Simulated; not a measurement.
# Au2YSi2, r2SCAN: a self-consistent calculation at fixed positions

Program: an electronic-structure code (development build), plane waves with its own PAW datasets. The cell is a known structure type with other elements put in, at an estimated volume. It was generated, and needn't be a real material.

## Input

Lengths are in Å, energies in eV and positions fractional. Keys for the starting density, mixing and convergence are left out.

```yaml
crystal:
  lattice:
    - [0.0, 4.269898, 0.0]
    - [4.269898, 0.0, 0.0]
    - [2.134949, 2.134949, -4.953864]
  atoms:
    - { symbol: Au, position: [0.75, 0.25, 0.5] }
    - { symbol: Au, position: [0.25, 0.75, 0.5] }
    - { symbol: "Y", position: [0.0, 0.0, 0.0] }
    - { symbol: Si, position: [0.363, 0.363, 0.274] }
    - { symbol: Si, position: [0.637, 0.637, 0.726] }
kpoints:
  mp_grid: { grid: [5, 5, 4], shift: [0.0, 0.0, 0.0] }
magnetization:
  spin_polarized: false
scf:
  occupations: { method: fermi_dirac }
  lower_state_search: "off"
hamiltonian:
  pseudopotentials: { kind: paw }
  xc: r2scan
basis:
  ecutwfc: 500
```

## Result

- Free energy: -31467.0138 eV per cell, -6293.4028 eV per atom (its zero depends on the PAW datasets)
- Energy extrapolated to zero smearing: -31466.9991 eV per cell
- Valence electrons: 57
- k-points at the start of the run: 33
- Spin: not polarised

Electrons near each atom are the smooth valence density's integral over a sphere (radii in Å: Au 1.40, Y 1.40, Si 1.40). The spheres may overlap, only waves up to 11 Å⁻¹ are summed, and the values aren't ionic charges.

| Atom | Electrons |
|---|---|
| Au 1 | 18.31 |
| Au 2 | 18.31 |
| Y 3 | 8.76 |
| Si 4 | 3.78 |
| Si 5 | 3.78 |

Long-wave Fourier components of the smooth valence density, as its integral over the cell times exp(-iG·r), in electrons:

| h k l | d, Å | Re | Im |
|---|---|---|---|
| 0 0 1 | 4.954 | -24.2 | 0.00 |
| 0 1 0 | 3.921 | 4.25 | 0.00 |
| 0 1 1 | 3.921 | 4.25 | 0.00 |
| 1 0 0 | 3.921 | 4.25 | 0.00 |
| 1 0 1 | 3.921 | 4.25 | 0.00 |
| 1 1 1 | 3.019 | -16.2 | 0.00 |
| 1 -1 0 | 3.019 | -16.3 | 0.00 |
| 0 1 2 | 2.612 | 5.41 | 0.00 |
| 0 1 -1 | 2.612 | 5.41 | 0.00 |
| 1 0 2 | 2.612 | 5.41 | 0.00 |
| 1 0 -1 | 2.612 | 5.41 | 0.00 |
| 1 1 0 | 2.578 | 24.2 | 0.00 |
| 1 1 2 | 2.578 | 24.2 | 0.00 |
| 1 -1 1 | 2.578 | 24.2 | 0.00 |

This state isn't known to be the ground state.
